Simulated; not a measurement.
# MgTe4, PBE: a self-consistent calculation at fixed positions

Program: an electronic-structure code (development build), plane waves with its own PAW datasets. The cell is a known structure type with other elements put in, at an estimated volume. It was generated, and needn't be a real material.

## Input

Lengths are in Å, energies in eV and positions fractional. Keys for the starting density, mixing and convergence are left out.

```yaml
crystal:
  lattice:
    - [0.0, 5.519301, 0.0]
    - [5.519301, 0.0, 0.0]
    - [2.75965, 2.75965, -5.492228]
  atoms:
    - { symbol: Mg, position: [0.0, 0.0, 0.0] }
    - { symbol: Te, position: [0.5, 0.0, 0.0] }
    - { symbol: Te, position: [0.0, 0.5, 0.0] }
    - { symbol: Te, position: [0.2277, 0.2277, 0.5446] }
    - { symbol: Te, position: [0.7723, 0.7723, 0.4554] }
kpoints:
  mp_grid: { grid: [4, 4, 4], shift: [0.0, 0.0, 0.5] }
magnetization:
  spin_polarized: false
scf:
  occupations: { method: methfessel_paxton, width: 0.0275 }
  lower_state_search: "off"
hamiltonian:
  pseudopotentials: { kind: paw }
  xc: pbe
basis:
  ecutwfc: 420
```

## Result

- Free energy: -29841.4173 eV per cell, -5968.2835 eV per atom (its zero depends on the PAW datasets)
- Energy extrapolated to zero smearing: -29841.4173 eV per cell
- Valence electrons: 74
- k-points at the start of the run: 11
- Spin: not polarised

Electrons near each atom are the smooth valence density's integral over a sphere (radii in Å: Mg 1.40, Te 1.40). The spheres may overlap, only waves up to 11 Å⁻¹ are summed, and the values aren't ionic charges.

| Atom | Electrons |
|---|---|
| Mg 1 | 9.43 |
| Te 2 | 13.95 |
| Te 3 | 13.95 |
| Te 4 | 13.94 |
| Te 5 | 13.94 |

Long-wave Fourier components of the smooth valence density, as its integral over the cell times exp(-iG·r), in electrons:

| h k l | d, Å | Re | Im |
|---|---|---|---|
| 0 0 1 | 5.492 | 9.78 | 0.00 |
| 0 1 0 | 4.932 | 12.0 | 0.00 |
| 0 1 1 | 4.932 | 12.0 | 0.00 |
| 1 0 0 | 4.932 | 12.0 | 0.00 |
| 1 0 1 | 4.932 | 12.0 | 0.00 |
| 1 1 1 | 3.903 | 7.95 | 0.00 |
| 1 -1 0 | 3.903 | 7.95 | 0.00 |
| 1 1 0 | 3.181 | -31.1 | 0.00 |
| 1 1 2 | 3.181 | -31.1 | 0.00 |
| 1 -1 1 | 3.181 | -31.1 | 0.00 |
| 1 -1 -1 | 3.181 | -31.1 | 0.00 |
| 0 1 2 | 3.051 | -0.63 | 0.00 |
| 0 1 -1 | 3.051 | -0.63 | 0.00 |
| 1 0 2 | 3.051 | -0.63 | 0.00 |

This state isn't known to be the ground state.
